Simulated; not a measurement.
# O6Sb6Te, a composed functional: a self-consistent calculation at fixed positions

Program: an electronic-structure code (development build), plane waves with its own PAW datasets. The cell is a known structure type with other elements put in, at an estimated volume. It was generated, and needn't be a real material.

## Input

Lengths are in Å, energies in eV and positions fractional. Keys for the starting density, mixing and convergence are left out.

```yaml
crystal:
  lattice:
    - [4.714922, 2.722165, 3.070122]
    - [-4.714922, 2.722165, 3.070122]
    - [0.0, -5.44432, 3.070122]
  atoms:
    - { symbol: O, position: [0.28648, 0.95303, 0.11821] }
    - { symbol: O, position: [0.11821, 0.28648, 0.95303] }
    - { symbol: O, position: [0.95303, 0.11821, 0.28648] }
    - { symbol: O, position: [0.71352, 0.04697, 0.88179] }
    - { symbol: O, position: [0.88179, 0.71352, 0.04697] }
    - { symbol: O, position: [0.04697, 0.88179, 0.71352] }
    - { symbol: Sb, position: [0.15165, 0.28572, 0.57163] }
    - { symbol: Sb, position: [0.57163, 0.15165, 0.28572] }
    - { symbol: Sb, position: [0.28572, 0.57163, 0.15165] }
    - { symbol: Sb, position: [0.84835, 0.71428, 0.42837] }
    - { symbol: Sb, position: [0.42837, 0.84835, 0.71428] }
    - { symbol: Sb, position: [0.71428, 0.42837, 0.84835] }
    - { symbol: Te, position: [0.0, 0.0, 0.0] }
kpoints:
  mp_grid: { grid: [3, 3, 3], shift: [0.5, 0.5, 0.5] }
magnetization:
  spin_polarized: false
scf:
  occupations: { method: fermi_dirac }
  lower_state_search: "off"
hamiltonian:
  pseudopotentials: { kind: paw }
  xc:
    exchange: { pbe: { weight: 1.0, kappa: 1.141, mu: 0.1447 } }
    correlation: { pbe: { weight: 1.0, beta: 0.0818 } }
basis:
  ecutwfc: 420
```

## Result

- Free energy: -48753.2079 eV per cell, -3750.2468 eV per atom (its zero depends on the PAW datasets)
- Energy extrapolated to zero smearing: -48753.1416 eV per cell
- Valence electrons: 142
- k-points at the start of the run: 6
- Spin: not polarised

Electrons near each atom are the smooth valence density's integral over a sphere (radii in Å: O 0.95, Sb 1.40, Te 1.40). The spheres may overlap, only waves up to 11 Å⁻¹ are summed, and the values aren't ionic charges.

| Atom | Electrons |
|---|---|
| O 1 | 5.75 |
| O 2 | 5.75 |
| O 3 | 5.75 |
| O 4 | 5.75 |
| O 5 | 5.75 |
| O 6 | 5.75 |
| Sb 7 | 12.94 |
| Sb 8 | 12.94 |
| Sb 9 | 12.94 |
| Sb 10 | 12.94 |
| Sb 11 | 12.94 |
| Sb 12 | 12.94 |
| Te 13 | 15.47 |

Long-wave Fourier components of the smooth valence density, as its integral over the cell times exp(-iG·r), in electrons:

| h k l | d, Å | Re | Im |
|---|---|---|---|
| 0 0 1 | 6.111 | 15.8 | 0.00 |
| 0 1 0 | 6.111 | 15.8 | 0.00 |
| 1 0 0 | 6.111 | 15.8 | 0.00 |
| 1 -1 0 | 4.715 | 7.44 | 0.00 |
| 0 1 -1 | 4.715 | 7.44 | 0.00 |
| 1 0 -1 | 4.715 | 7.44 | 0.00 |
| 0 1 1 | 4.011 | 2.77 | 0.00 |
| 1 0 1 | 4.011 | 2.77 | 0.00 |
| 1 1 0 | 4.011 | 2.77 | 0.00 |
| 1 -1 1 | 3.733 | -0.23 | 0.00 |
| 1 -1 -1 | 3.733 | -0.23 | 0.00 |
| 1 1 -1 | 3.733 | -0.23 | 0.00 |
| 1 1 1 | 3.070 | 46.5 | 0.00 |
| 0 0 2 | 3.055 | -1.29 | 0.00 |

This state isn't known to be the ground state.
